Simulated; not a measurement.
# SrCd2Sb2Hg, PBE: a self-consistent calculation at fixed positions

Program: an electronic-structure code (development build), plane waves with its own PAW datasets. The cell is a crystal's, with a point defect. It was generated, and needn't be a real material.

## Input

Lengths are in Å, energies in eV and positions fractional. Keys for the starting density, mixing and convergence are left out.

```yaml
crystal:
  lattice:
    - [2.558869, 4.353638, -0.016713]
    - [-2.508388, 4.324492, -0.041448]
    - [0.041087, -0.055777, 8.268373]
  atoms:
    - { symbol: Sr, position: [0.02184, 0.013109, 0.01991] }
    - { symbol: Cd, position: [0.366122, 0.333109, 0.621944] }
    - { symbol: Cd, position: [0.631523, 0.657755, 0.37685] }
    - { symbol: Sb, position: [0.348174, 0.344018, 0.232914] }
    - { symbol: Sb, position: [0.588418, 0.727054, 0.741424] }
    - { symbol: Hg, position: [0.838936, 0.171054, 0.445005] }
kpoints:
  mp_grid: { grid: [4, 4, 2], shift: [0.0, 0.0, 0.0] }
magnetization:
  spin_polarized: false
scf:
  occupations: { method: fermi_dirac, width: 0.011 }
  lower_state_search: "off"
hamiltonian:
  pseudopotentials: { kind: paw }
  xc: pbe
basis:
  ecutwfc: 420
```

## Result

- Free energy: -46834.1960 eV per cell, -7805.6993 eV per atom (its zero depends on the PAW datasets)
- Energy extrapolated to zero smearing: -46834.1952 eV per cell
- Valence electrons: 100
- k-points at the start of the run: 20
- Spin: not polarised

Electrons near each atom are the smooth valence density's integral over a sphere (radii in Å: Sr 1.40, Cd 1.40, Sb 1.40, Hg 1.40). The spheres may overlap, only waves up to 11 Å⁻¹ are summed, and the values aren't ionic charges.

| Atom | Electrons |
|---|---|
| Sr 1 | 7.97 |
| Cd 2 | 18.75 |
| Cd 3 | 19.06 |
| Sb 4 | 13.16 |
| Sb 5 | 13.10 |
| Hg 6 | 18.98 |

Long-wave Fourier components of the smooth valence density, as its integral over the cell times exp(-iG·r), in electrons:

| h k l | d, Å | Re | Im |
|---|---|---|---|
| 0 0 1 | 8.268 | -35.2 | -7.43 |
| 1 0 0 | 4.398 | -23.4 | 8.99 |
| 0 1 0 | 4.353 | -11.1 | -13.0 |
| 1 1 0 | 4.338 | 4.31 | -2.53 |
| 0 0 2 | 4.134 | -3.07 | 4.64 |
| 1 0 1 | 3.886 | 19.0 | -19.9 |
| 1 0 -1 | 3.880 | 7.22 | -7.60 |
| 0 1 -1 | 3.877 | 15.7 | 8.90 |
| 1 1 -1 | 3.863 | -0.85 | 8.33 |
| 0 1 1 | 3.828 | 4.65 | 12.5 |
| 1 1 1 | 3.821 | -3.78 | -5.55 |
| 0 1 -2 | 3.021 | 31.5 | -13.8 |
| 1 0 2 | 3.015 | -6.36 | 14.7 |
| 1 1 -2 | 3.013 | -6.63 | -10.3 |

This state isn't known to be the ground state.
